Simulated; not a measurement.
# Pd8As8S8, r2SCAN: a self-consistent calculation at fixed positions

Program: an electronic-structure code (development build), plane waves with its own PAW datasets. The cell is disordered. It was generated, and needn't be a real material.

## Input

Lengths are in Å, energies in eV and positions fractional. Keys for the starting density, mixing and convergence are left out.

```yaml
crystal:
  lattice:
    - [7.995037, -1.892461, 0.283673]
    - [0.082123, 7.879179, -0.042589]
    - [-0.233972, 0.012785, 7.50012]
  atoms:
    - { symbol: Pd, position: [0.087854, 0.25446, 0.872689], spin: 1.0 }
    - { symbol: Pd, position: [0.399603, 0.805049, 0.503531], spin: -1.0 }
    - { symbol: Pd, position: [0.321867, 0.275082, 0.177601], spin: 1.0 }
    - { symbol: Pd, position: [0.882651, 0.12345, 0.545245], spin: -1.0 }
    - { symbol: Pd, position: [0.51126, 0.997216, 0.168912], spin: 1.0 }
    - { symbol: Pd, position: [0.908585, 0.641321, 0.345156], spin: -1.0 }
    - { symbol: Pd, position: [0.709721, 0.443847, 0.638254], spin: 1.0 }
    - { symbol: Pd, position: [0.430269, 0.559351, 0.914034], spin: -1.0 }
    - { symbol: As, position: [0.352817, 0.446922, 0.56029] }
    - { symbol: As, position: [0.961938, 0.309304, 0.218884] }
    - { symbol: As, position: [0.222615, 0.590168, 0.235401] }
    - { symbol: As, position: [0.577918, 0.90957, 0.818012] }
    - { symbol: As, position: [0.457365, 0.213509, 0.841153] }
    - { symbol: As, position: [0.161569, 0.948202, 0.319209] }
    - { symbol: As, position: [0.472036, 0.168794, 0.486659] }
    - { symbol: As, position: [0.816177, 0.529236, 0.992128] }
    - { symbol: S, position: [0.222353, 0.975479, 0.98119] }
    - { symbol: S, position: [0.756088, 0.191889, 0.95994] }
    - { symbol: S, position: [0.923829, 0.895062, 0.083057] }
    - { symbol: S, position: [0.151294, 0.993173, 0.659845] }
    - { symbol: S, position: [0.043823, 0.463268, 0.593973] }
    - { symbol: S, position: [0.644368, 0.712581, 0.171944] }
    - { symbol: S, position: [0.18341, 0.709415, 0.789596] }
    - { symbol: S, position: [0.865813, 0.836683, 0.757365] }
kpoints:
  mp_grid: { grid: [3, 3, 3], shift: [0.0, 0.0, 0.5] }
magnetization:
  spin_polarized: true
scf:
  occupations: { method: fermi_dirac, width: 0.0118 }
hamiltonian:
  pseudopotentials: { kind: paw }
  xc: r2scan
basis:
  ecutwfc: 500
```

## Result

- Free energy: -102038.7242 eV per cell, -4251.6135 eV per atom (its zero depends on the PAW datasets)
- Energy extrapolated to zero smearing: -102038.7213 eV per cell
- Valence electrons: 312
- k-points at the start of the run: 14
- Spin: collinear, with every site's spin moment under 0.01 μB

Electrons near each atom are the smooth valence density's integral over a sphere (radii in Å: Pd 1.40, As 1.40, S 1.32). The spheres may overlap, only waves up to 11 Å⁻¹ are summed, and the values aren't ionic charges.

| Atom | Electrons |
|---|---|
| Pd 1 | 17.06 |
| Pd 2 | 17.10 |
| Pd 3 | 17.12 |
| Pd 4 | 16.99 |
| Pd 5 | 17.11 |
| Pd 6 | 17.08 |
| Pd 7 | 17.04 |
| Pd 8 | 17.06 |
| As 9 | 13.77 |
| As 10 | 13.75 |
| As 11 | 13.74 |
| As 12 | 13.78 |
| As 13 | 13.87 |
| As 14 | 13.84 |
| As 15 | 13.86 |
| As 16 | 13.68 |
| S 17 | 5.29 |
| S 18 | 5.22 |
| S 19 | 5.14 |
| S 20 | 5.20 |
| S 21 | 5.17 |
| S 22 | 5.12 |
| S 23 | 5.12 |
| S 24 | 5.13 |

Long-wave Fourier components of the smooth valence density, as its integral over the cell times exp(-iG·r), in electrons:

| h k l | d, Å | Re | Im |
|---|---|---|---|
| 1 0 0 | 8.019 | -18.8 | -23.3 |
| 0 1 0 | 7.686 | -7.86 | -24.0 |
| 0 0 1 | 7.504 | -1.38 | -3.81 |
| 1 -1 0 | 6.283 | -10.1 | -1.80 |
| 1 0 1 | 5.487 | -25.5 | -20.2 |
| 1 0 -1 | 5.471 | 16.2 | 23.5 |
| 0 1 -1 | 5.378 | -19.6 | -1.64 |
| 0 1 1 | 5.361 | 7.55 | -12.0 |
| 1 1 0 | 5.024 | -19.0 | -11.1 |
| 1 -1 1 | 4.829 | 2.72 | 25.1 |
| 1 -1 -1 | 4.806 | 27.8 | -7.36 |
| 1 1 -1 | 4.175 | -33.6 | -29.8 |
| 1 1 1 | 4.174 | -20.8 | 19.8 |
| 2 0 0 | 4.010 | 23.3 | 45.4 |

This state isn't known to be the ground state.
